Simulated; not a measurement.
# Rh3Nb, PBEsol with spin-orbit coupling: a self-consistent calculation at fixed positions

Program: an electronic-structure code (development build), plane waves with its own PAW datasets. The cell matches entry 1523501 of the Crystallography Open Database, at 0.998 times its volume per atom.

## Input

Lengths are in Å, energies in eV and positions fractional. Keys for the starting density, mixing and convergence are left out.

```yaml
crystal:
  lattice:
    - [3.86290709, 0.0, 0.0]
    - [0.0, 3.86290709, 0.0]
    - [0.0, 0.0, 3.86290709]
  atoms:
    - { symbol: Rh, position: [0.0, 0.5, 0.5], spin: 1, spin_axis: [0.0, 0.0, 1.0] }
    - { symbol: Rh, position: [0.5, 0.0, 0.5], spin: 1, spin_axis: [0.0, 0.0, 1.0] }
    - { symbol: Rh, position: [0.5, 0.5, 0.0], spin: 1, spin_axis: [0.0, 0.0, 1.0] }
    - { symbol: Nb, position: [0.0, 0.0, 0.0], spin: 1, spin_axis: [0.0, 0.0, 1.0] }
kpoints:
  mp_grid: { grid: [5, 5, 5], shift: [0.5, 0.5, 0.5] }
magnetization:
  noncollinear: true
  spin_orbit: true
scf:
  occupations: { method: cold, width: 0.2946 }
hamiltonian:
  pseudopotentials: { kind: paw_fr }
  xc: pbesol
basis:
  ecutwfc: 420
```

## Result

- Free energy: -23520.1327 eV per cell, -5880.0332 eV per atom (its zero depends on the PAW datasets)
- Energy extrapolated to zero smearing: -23520.1422 eV per cell
- Valence electrons: 64
- k-points at the start of the run: 18
- Spin: spinor wavefunctions, with every site's spin moment under 0.01 μB

Electrons near each atom are the smooth valence density's integral over a sphere (radii in Å: Rh 1.40, Nb 1.40). The spheres may overlap, only waves up to 11 Å⁻¹ are summed, and the values aren't ionic charges.

| Atom | Electrons |
|---|---|
| Rh 1 | 16.50 |
| Rh 2 | 16.50 |
| Rh 3 | 16.50 |
| Nb 4 | 11.48 |

Long-wave Fourier components of the smooth valence density, as its integral over the cell times exp(-iG·r), in electrons:

| h k l | d, Å | Re | Im |
|---|---|---|---|
| 0 0 1 | 3.863 | -4.19 | 0.00 |
| 0 1 0 | 3.863 | -4.19 | 0.00 |
| 1 0 0 | 3.863 | -4.19 | 0.00 |
| 0 1 1 | 2.732 | -3.79 | 0.00 |
| 0 1 -1 | 2.732 | -3.79 | 0.00 |
| 1 0 1 | 2.732 | -3.79 | 0.00 |
| 1 0 -1 | 2.732 | -3.79 | 0.00 |
| 1 1 0 | 2.732 | -3.79 | 0.00 |
| 1 -1 0 | 2.732 | -3.79 | 0.00 |
| 1 1 1 | 2.230 | 27.6 | 0.00 |
| 1 1 -1 | 2.230 | 27.6 | 0.00 |
| 1 -1 1 | 2.230 | 27.6 | 0.00 |
| 1 -1 -1 | 2.230 | 27.6 | 0.00 |
| 0 0 2 | 1.931 | 22.2 | 0.00 |

This state isn't known to be the ground state.
